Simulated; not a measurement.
# Pb2Ge2S8Li4, r2SCAN: a self-consistent calculation at fixed positions

Program: an electronic-structure code (development build), plane waves with its own PAW datasets. The cell is a slab in vacuum. It was generated, and needn't be a real material.

## Input

Lengths are in Å, energies in eV and positions fractional. Keys for the starting density, mixing and convergence are left out.

```yaml
crystal:
  lattice:
    - [6.021355, 0.0, 0.0]
    - [-0.964899, 5.889428, 0.0]
    - [0.0, 0.0, 24.4245465]
  atoms:
    - { symbol: Pb, position: [0.597983, 0.593958, 0.46158597] }
    - { symbol: Pb, position: [0.096941, 0.094808, 0.65198945] }
    - { symbol: Ge, position: [0.107638, 0.103218, 0.46214053] }
    - { symbol: Ge, position: [0.602124, 0.600516, 0.65049008] }
    - { symbol: S, position: [0.258435, 0.256812, 0.38833945] }
    - { symbol: S, position: [0.768085, 0.762422, 0.57490379] }
    - { symbol: S, position: [0.134192, 0.740047, 0.463117] }
    - { symbol: S, position: [0.643763, 0.240895, 0.64917984] }
    - { symbol: S, position: [0.75845, 0.763168, 0.34801056] }
    - { symbol: S, position: [0.265003, 0.264101, 0.53557191] }
    - { symbol: S, position: [0.743047, 0.132262, 0.46217904] }
    - { symbol: S, position: [0.25001, 0.632679, 0.649624] }
    - { symbol: Li, position: [0.596406, 0.10966, 0.3677625] }
    - { symbol: Li, position: [0.099001, 0.598673, 0.55530417] }
    - { symbol: Li, position: [0.098181, 0.598555, 0.36762386] }
    - { symbol: Li, position: [0.609656, 0.097786, 0.55550186] }
kpoints:
  mp_grid: { grid: [3, 3, 1], shift: [0.0, 0.5, 0.0] }
magnetization:
  spin_polarized: false
scf:
  occupations: { method: fermi_dirac, width: 0.0452 }
  lower_state_search: "off"
hamiltonian:
  pseudopotentials: { kind: paw }
  xc: r2scan
efield:
  axis: 3
  dipole_correction: true
basis:
  ecutwfc: 500
```

## Result

- Free energy: -40525.3891 eV per cell, -2532.8368 eV per atom (its zero depends on the PAW datasets)
- Energy extrapolated to zero smearing: -40525.3501 eV per cell
- Valence electrons: 116
- k-points at the start of the run: 5
- Spin: not polarised

Electrons near each atom are the smooth valence density's integral over a sphere (radii in Å: Pb 1.40, Ge 1.40, S 1.32, Li 1.40). The spheres may overlap, only waves up to 11 Å⁻¹ are summed, and the values aren't ionic charges.

| Atom | Electrons |
|---|---|
| Pb 1 | 11.77 |
| Pb 2 | 11.72 |
| Ge 3 | 13.51 |
| Ge 4 | 13.20 |
| S 5 | 5.42 |
| S 6 | 5.34 |
| S 7 | 5.41 |
| S 8 | 5.33 |
| S 9 | 5.10 |
| S 10 | 5.41 |
| S 11 | 5.39 |
| S 12 | 5.36 |
| Li 13 | 2.66 |
| Li 14 | 2.90 |
| Li 15 | 2.64 |
| Li 16 | 2.88 |

Long-wave Fourier components of the smooth valence density, as its integral over the cell times exp(-iG·r), in electrons:

| h k l | d, Å | Re | Im |
|---|---|---|---|
| 0 0 1 | 24.424 | -90.2 | 15.7 |
| 0 0 2 | 12.212 | 33.4 | -12.8 |
| 0 0 3 | 8.142 | 11.7 | -9.12 |
| 0 0 4 | 6.106 | -18.5 | 32.3 |
| 1 0 0 | 5.942 | -0.10 | 0.16 |
| 0 1 0 | 5.889 | -0.18 | -0.20 |
| 1 0 1 | 5.774 | -1.15 | -2.39 |
| 1 0 -1 | 5.774 | -1.13 | 4.63 |
| 0 1 1 | 5.725 | -0.98 | -2.33 |
| 0 1 -1 | 5.725 | -1.06 | 5.05 |
| 1 0 2 | 5.343 | 5.65 | 0.93 |
| 1 0 -2 | 5.343 | 1.95 | -8.28 |
| 0 1 2 | 5.305 | 5.38 | 1.25 |
| 0 1 -2 | 5.305 | 1.84 | -8.51 |

This state isn't known to be the ground state.
